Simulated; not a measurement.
# PrPd, r2SCAN: a self-consistent calculation at fixed positions

Program: an electronic-structure code (development build), plane waves with its own PAW datasets. The cell is a known structure type with other elements put in, at an estimated volume. It was generated, and needn't be a real material.

## Input

Lengths are in Å, energies in eV and positions fractional. Keys for the starting density, mixing and convergence are left out.

```yaml
crystal:
  lattice:
    - [3.55234, 0.0, 0.0]
    - [0.0, 3.55234, 0.0]
    - [0.0, 0.0, 3.55234]
  atoms:
    - { symbol: Pr, position: [0.5, 0.5, 0.5] }
    - { symbol: Pd, position: [0.0, 0.0, 0.0] }
kpoints:
  mp_grid: { grid: [5, 5, 5], shift: [0.5, 0.5, 0.5] }
magnetization:
  spin_polarized: false
scf:
  occupations: { method: cold, width: 0.0697 }
hamiltonian:
  pseudopotentials: { kind: paw }
  xc: r2scan
basis:
  ecutwfc: 500
```

## Result

- Free energy: -13934.3587 eV per cell, -6967.1793 eV per atom (its zero depends on the PAW datasets)
- Energy extrapolated to zero smearing: -13934.3568 eV per cell
- Valence electrons: 31
- k-points at the start of the run: 63 (the crystal's symmetry wasn't imposed)
- Spin: not polarised

Electrons near each atom are the smooth valence density's integral over a sphere (radii in Å: Pr 1.40, Pd 1.40). The spheres may overlap, only waves up to 11 Å⁻¹ are summed, and the values aren't ionic charges.

| Atom | Electrons |
|---|---|
| Pr 1 | 10.45 |
| Pd 2 | 17.35 |

Long-wave Fourier components of the smooth valence density, as the integral over the cell of the density times exp(-iG·r), in electrons:

| h k l | d, Å | Re | Im |
|---|---|---|---|
| 0 0 1 | 3.552 | 6.29 | 0.00 |
| 0 1 0 | 3.552 | 6.29 | 0.00 |
| 1 0 0 | 3.552 | 6.29 | 0.00 |
| 0 1 1 | 2.512 | 14.0 | 0.00 |
| 0 1 -1 | 2.512 | 14.0 | 0.00 |
| 1 0 1 | 2.512 | 14.0 | 0.00 |
| 1 0 -1 | 2.512 | 14.0 | 0.00 |
| 1 1 0 | 2.512 | 14.0 | 0.00 |
| 1 -1 0 | 2.512 | 14.0 | 0.00 |
| 1 1 1 | 2.051 | 4.91 | 0.00 |
| 1 1 -1 | 2.051 | 4.92 | 0.00 |
| 1 -1 1 | 2.051 | 4.92 | 0.00 |
| 1 -1 -1 | 2.051 | 4.92 | 0.00 |
| 0 0 2 | 1.776 | 7.57 | 0.00 |

This state isn't known to be the ground state. Spin polarisation was switched off, and a magnetic state may lie much lower.
